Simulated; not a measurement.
# Si4Ni8, PBE: a self-consistent calculation at fixed positions

Program: an electronic-structure code (development build), plane waves with its own PAW datasets. The cell is strained, with displaced atoms. It was generated, and needn't be a real material.

## Input

Lengths are in Å, energies in eV and positions fractional. Keys for the starting density, mixing and convergence are left out.

```yaml
crystal:
  lattice:
    - [6.999625, -0.067124, 0.150901]
    - [-0.047645, 5.025824, 0.036264]
    - [0.079851, 0.027035, 3.722983]
  atoms:
    - { symbol: Si, position: [0.585574, 0.716043, 0.295486] }
    - { symbol: Si, position: [0.397239, 0.206028, 0.766641] }
    - { symbol: Si, position: [0.078158, 0.820943, 0.789583] }
    - { symbol: Si, position: [0.824424, 0.234158, 0.29133] }
    - { symbol: Ni, position: [0.168172, 0.082034, 0.297003] }
    - { symbol: Ni, position: [0.815284, 0.959883, 0.693508] }
    - { symbol: Ni, position: [0.653877, 0.49837, 0.687187] }
    - { symbol: Ni, position: [0.25458, 0.536515, 0.238822] }
    - { symbol: Ni, position: [0.541164, 0.17785, 0.249045] }
    - { symbol: Ni, position: [0.460322, 0.849118, 0.760983] }
    - { symbol: Ni, position: [0.052769, 0.334418, 0.774313] }
    - { symbol: Ni, position: [0.921365, 0.675041, 0.286226] }
kpoints:
  mp_grid: { grid: [3, 4, 5], shift: [0.5, 0.0, 0.0] }
magnetization:
  spin_polarized: false
scf:
  occupations: { method: fermi_dirac }
  lower_state_search: "off"
hamiltonian:
  pseudopotentials: { kind: paw }
  xc: pbe
basis:
  ecutwfc: 420
```

## Result

- Free energy: -49261.5941 eV per cell, -4105.1328 eV per atom (its zero depends on the PAW datasets)
- Energy extrapolated to zero smearing: -49261.5068 eV per cell
- Valence electrons: 160
- k-points at the start of the run: 31
- Spin: not polarised

Electrons near each atom are the smooth valence density's integral over a sphere (radii in Å: Si 1.40, Ni 1.38). The spheres may overlap, only waves up to 11 Å⁻¹ are summed, and the values aren't ionic charges.

| Atom | Electrons |
|---|---|
| Si 1 | 4.78 |
| Si 2 | 4.90 |
| Si 3 | 4.18 |
| Si 4 | 4.41 |
| Ni 5 | 18.11 |
| Ni 6 | 18.51 |
| Ni 7 | 18.51 |
| Ni 8 | 17.78 |
| Ni 9 | 18.68 |
| Ni 10 | 18.73 |
| Ni 11 | 18.08 |
| Ni 12 | 18.36 |

Long-wave Fourier components of the smooth valence density, as its integral over the cell times exp(-iG·r), in electrons:

| h k l | d, Å | Re | Im |
|---|---|---|---|
| 1 0 0 | 6.994 | 2.10 | 1.52 |
| 0 1 0 | 5.025 | 0.32 | -1.56 |
| 1 -1 0 | 4.119 | 3.98 | 3.13 |
| 1 1 0 | 4.043 | -16.4 | 1.40 |
| 0 0 1 | 3.720 | -14.6 | -1.13 |
| 2 0 0 | 3.497 | 9.02 | -11.5 |
| 1 0 1 | 3.345 | -29.9 | -16.6 |
| 1 0 -1 | 3.227 | 25.0 | -2.91 |
| 0 1 1 | 3.012 | -8.83 | 1.08 |
| 0 1 -1 | 2.969 | 3.56 | -6.45 |
| 2 -1 0 | 2.897 | 39.9 | 15.5 |
| 2 1 0 | 2.844 | -26.9 | 7.35 |
| 1 1 1 | 2.790 | 33.7 | 4.62 |
| 1 -1 1 | 2.779 | -44.8 | 10.6 |

This state isn't known to be the ground state.
